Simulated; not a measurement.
# Au2CdSnTe4, r2SCAN: a self-consistent calculation at fixed positions

Program: an electronic-structure code (development build), plane waves with its own PAW datasets. The cell is a known structure type with other elements put in, then strained and with its atoms displaced. It was generated, and needn't be a real material.

## Input

Lengths are in Å, energies in eV and positions fractional. Keys for the starting density, mixing and convergence are left out.

```yaml
crystal:
  lattice:
    - [-3.926403, 4.176526, 3.536948]
    - [4.324951, -3.945409, 3.732401]
    - [4.029825, 4.04883, -3.26715]
  atoms:
    - { symbol: Au, position: [0.527636, 0.012047, 0.551036] }
    - { symbol: Au, position: [0.052735, 0.554972, 0.562152] }
    - { symbol: Cd, position: [0.479574, 0.483197, 0.992583] }
    - { symbol: Sn, position: [0.002097, 0.98285, 0.013092] }
    - { symbol: Te, position: [0.408655, 0.410679, 0.369099] }
    - { symbol: Te, position: [0.563635, 0.941267, 0.02127] }
    - { symbol: Te, position: [0.041653, 0.060409, 0.640994] }
    - { symbol: Te, position: [0.996284, 0.611965, 0.022303] }
kpoints:
  mp_grid: { grid: [3, 3, 3], shift: [0.0, 0.5, 0.5] }
magnetization:
  spin_polarized: false
scf:
  occupations: { method: fermi_dirac }
  lower_state_search: "off"
hamiltonian:
  pseudopotentials: { kind: paw }
  xc: r2scan
basis:
  ecutwfc: 500
```

## Result

- Free energy: -68611.2280 eV per cell, -8576.4035 eV per atom (its zero depends on the PAW datasets)
- Energy extrapolated to zero smearing: -68611.1899 eV per cell
- Valence electrons: 136
- k-points at the start of the run: 14
- Spin: not polarised

Electrons near each atom are the smooth valence density's integral over a sphere (radii in Å: Au 1.40, Cd 1.40, Sn 1.40, Te 1.40). The spheres may overlap, only waves up to 11 Å⁻¹ are summed, and the values aren't ionic charges.

| Atom | Electrons |
|---|---|
| Au 1 | 17.55 |
| Au 2 | 17.56 |
| Cd 3 | 18.64 |
| Sn 4 | 12.30 |
| Te 5 | 14.04 |
| Te 6 | 14.02 |
| Te 7 | 14.07 |
| Te 8 | 14.11 |

Long-wave Fourier components of the smooth valence density, as its integral over the cell times exp(-iG·r), in electrons:

| h k l | d, Å | Re | Im |
|---|---|---|---|
| 0 0 1 | 5.901 | 7.33 | 8.27 |
| 1 -1 0 | 5.786 | 3.34 | 2.58 |
| 0 1 0 | 5.775 | -1.62 | 5.15 |
| 1 0 0 | 5.601 | -3.76 | -10.1 |
| 0 1 -1 | 5.263 | -4.03 | 1.50 |
| 1 0 -1 | 5.181 | -3.69 | -4.52 |
| 1 -1 -1 | 4.158 | 22.2 | 4.87 |
| 1 -1 1 | 4.106 | 19.2 | -10.0 |
| 1 1 -1 | 3.613 | 9.39 | 0.08 |
| 0 1 1 | 3.507 | -5.81 | 25.2 |
| 1 0 1 | 3.451 | -4.81 | 23.1 |
| 1 -2 0 | 3.374 | -9.15 | 33.9 |
| 2 -1 0 | 3.270 | -7.02 | -26.0 |
| 1 1 0 | 3.264 | -5.13 | 24.9 |

This state isn't known to be the ground state.
